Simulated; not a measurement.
# Se4I4P4, r2SCAN: a self-consistent calculation at fixed positions

Program: an electronic-structure code (development build), plane waves with its own PAW datasets. The cell is a known structure type with other elements put in, then strained and with its atoms displaced. It was generated, and needn't be a real material.

## Input

Lengths are in Å, energies in eV and positions fractional. Keys for the starting density, mixing and convergence are left out.

```yaml
crystal:
  lattice:
    - [8.705808, -0.031376, -0.017712]
    - [-0.01487, 4.113288, -0.053483]
    - [-0.669341, -0.122175, 9.664604]
  atoms:
    - { symbol: Se, position: [0.088402, 0.109466, 0.185473] }
    - { symbol: Se, position: [0.398144, 0.572054, 0.329365] }
    - { symbol: Se, position: [0.892384, 0.984511, 0.824904] }
    - { symbol: Se, position: [0.576119, 0.597376, 0.683152] }
    - { symbol: I, position: [0.292599, 0.460701, 0.922119] }
    - { symbol: I, position: [0.217862, 0.076265, 0.610048] }
    - { symbol: I, position: [0.730376, 0.503471, 0.084664] }
    - { symbol: I, position: [0.757716, 0.961021, 0.405326] }
    - { symbol: P, position: [0.365979, 0.150707, 0.159776] }
    - { symbol: P, position: [0.178139, 0.643471, 0.379279] }
    - { symbol: P, position: [0.619505, 0.863634, 0.869356] }
    - { symbol: P, position: [0.888314, 0.370689, 0.647675] }
kpoints:
  mp_grid: { grid: [2, 5, 2], shift: [0.0, 0.0, 0.0] }
magnetization:
  spin_polarized: false
scf:
  occupations: { method: fermi_dirac }
  lower_state_search: "off"
hamiltonian:
  pseudopotentials: { kind: paw }
  xc: r2scan
basis:
  ecutwfc: 500
```

## Result

- Free energy: -55058.8673 eV per cell, -4588.2389 eV per atom (its zero depends on the PAW datasets)
- Energy extrapolated to zero smearing: -55058.8545 eV per cell
- Valence electrons: 152
- k-points at the start of the run: 12
- Spin: not polarised

Electrons near each atom are the smooth valence density's integral over a sphere (radii in Å: Se 1.40, I 1.40, P 1.39). The spheres may overlap, only waves up to 11 Å⁻¹ are summed, and the values aren't ionic charges.

| Atom | Electrons |
|---|---|
| Se 1 | 14.80 |
| Se 2 | 15.32 |
| Se 3 | 14.91 |
| Se 4 | 15.07 |
| I 5 | 15.02 |
| I 6 | 15.02 |
| I 7 | 15.04 |
| I 8 | 15.00 |
| P 9 | 4.18 |
| P 10 | 4.48 |
| P 11 | 4.48 |
| P 12 | 3.94 |

Long-wave Fourier components of the smooth valence density, as its integral over the cell times exp(-iG·r), in electrons:

| h k l | d, Å | Re | Im |
|---|---|---|---|
| 0 0 1 | 9.661 | 1.27 | 0.74 |
| 1 0 0 | 8.684 | -3.92 | -1.09 |
| 1 0 -1 | 6.700 | 12.1 | 3.75 |
| 1 0 1 | 6.241 | 0.90 | 1.66 |
| 0 0 2 | 4.830 | -14.0 | 1.56 |
| 1 0 -2 | 4.355 | 1.26 | 6.53 |
| 2 0 0 | 4.342 | -29.8 | 2.82 |
| 0 1 0 | 4.112 | -0.90 | 0.56 |
| 1 0 2 | 4.099 | -4.58 | -2.44 |
| 2 0 -1 | 4.070 | 0.43 | 1.35 |
| 2 0 1 | 3.859 | -2.52 | 8.03 |
| 0 1 -1 | 3.820 | -12.1 | -12.0 |
| 0 1 1 | 3.749 | -19.1 | -5.36 |
| 1 -1 0 | 3.729 | 54.3 | 22.3 |

This state isn't known to be the ground state.
